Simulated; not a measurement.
# Nb3Mn3Si3, PBE: a self-consistent calculation at fixed positions

Program: an electronic-structure code (development build), plane waves with its own PAW datasets. The cell matches entry 1008919 of the Crystallography Open Database, at 1.045 times its volume per atom.

## Input

Lengths are in Å, energies in eV and positions fractional. Keys for the starting density, mixing and convergence are left out.

```yaml
crystal:
  lattice:
    - [6.511089, 0.0, 0.0]
    - [-3.255544, 5.638769, 0.0]
    - [0.0, 0.0, 3.605657]
  atoms:
    - { symbol: Nb, position: [0.589, 0.0, 0.5] }
    - { symbol: Nb, position: [0.411, 0.411, 0.5] }
    - { symbol: Nb, position: [0.0, 0.589, 0.5] }
    - { symbol: Mn, position: [0.242, 0.0, 0.0] }
    - { symbol: Mn, position: [0.758, 0.758, 0.0] }
    - { symbol: Mn, position: [0.0, 0.242, 0.0] }
    - { symbol: Si, position: [0.3333, 0.6667, 0.0] }
    - { symbol: Si, position: [0.6667, 0.3333, 0.0] }
    - { symbol: Si, position: [0.0, 0.0, 0.5] }
kpoints:
  mp_grid: { grid: [3, 3, 5], shift: [0.0, 0.0, 0.0] }
magnetization:
  spin_polarized: false
scf:
  occupations: { method: fermi_dirac }
  lower_state_search: "off"
hamiltonian:
  pseudopotentials: { kind: paw }
  xc: pbe
basis:
  ecutwfc: 420
```

## Result

- Free energy: -27265.5007 eV per cell, -3029.5001 eV per atom (its zero depends on the PAW datasets)
- Energy extrapolated to zero smearing: -27265.3480 eV per cell
- Valence electrons: 96
- k-points at the start of the run: 12
- Spin: not polarised

Electrons near each atom are the smooth valence density's integral over a sphere (radii in Å: Nb 1.40, Mn 1.40, Si 1.40). The spheres may overlap, only waves up to 11 Å⁻¹ are summed, and the values aren't ionic charges.

| Atom | Electrons |
|---|---|
| Nb 1 | 11.31 |
| Nb 2 | 11.31 |
| Nb 3 | 11.31 |
| Mn 4 | 14.82 |
| Mn 5 | 14.82 |
| Mn 6 | 14.82 |
| Si 7 | 3.81 |
| Si 8 | 3.81 |
| Si 9 | 4.04 |

Long-wave Fourier components of the smooth valence density, as its integral over the cell times exp(-iG·r), in electrons:

| h k l | d, Å | Re | Im |
|---|---|---|---|
| 0 1 0 | 5.639 | 7.39 | 0.00 |
| 1 0 0 | 5.639 | 7.39 | 0.00 |
| 1 -1 0 | 5.639 | 7.38 | 0.00 |
| 0 0 1 | 3.606 | 12.0 | 0.00 |
| 1 1 0 | 3.256 | -15.0 | -6.34 |
| 1 -2 0 | 3.256 | -15.0 | -6.34 |
| 2 -1 0 | 3.256 | -15.0 | 6.34 |
| 0 1 1 | 3.038 | 14.1 | 0.00 |
| 0 1 -1 | 3.038 | 14.1 | 0.00 |
| 1 0 1 | 3.038 | 14.1 | 0.00 |
| 1 0 -1 | 3.038 | 14.1 | 0.00 |
| 1 -1 1 | 3.038 | 14.1 | 0.00 |
| 1 -1 -1 | 3.038 | 14.1 | 0.00 |
| 0 2 0 | 2.819 | 1.82 | 0.00 |

This state isn't known to be the ground state.
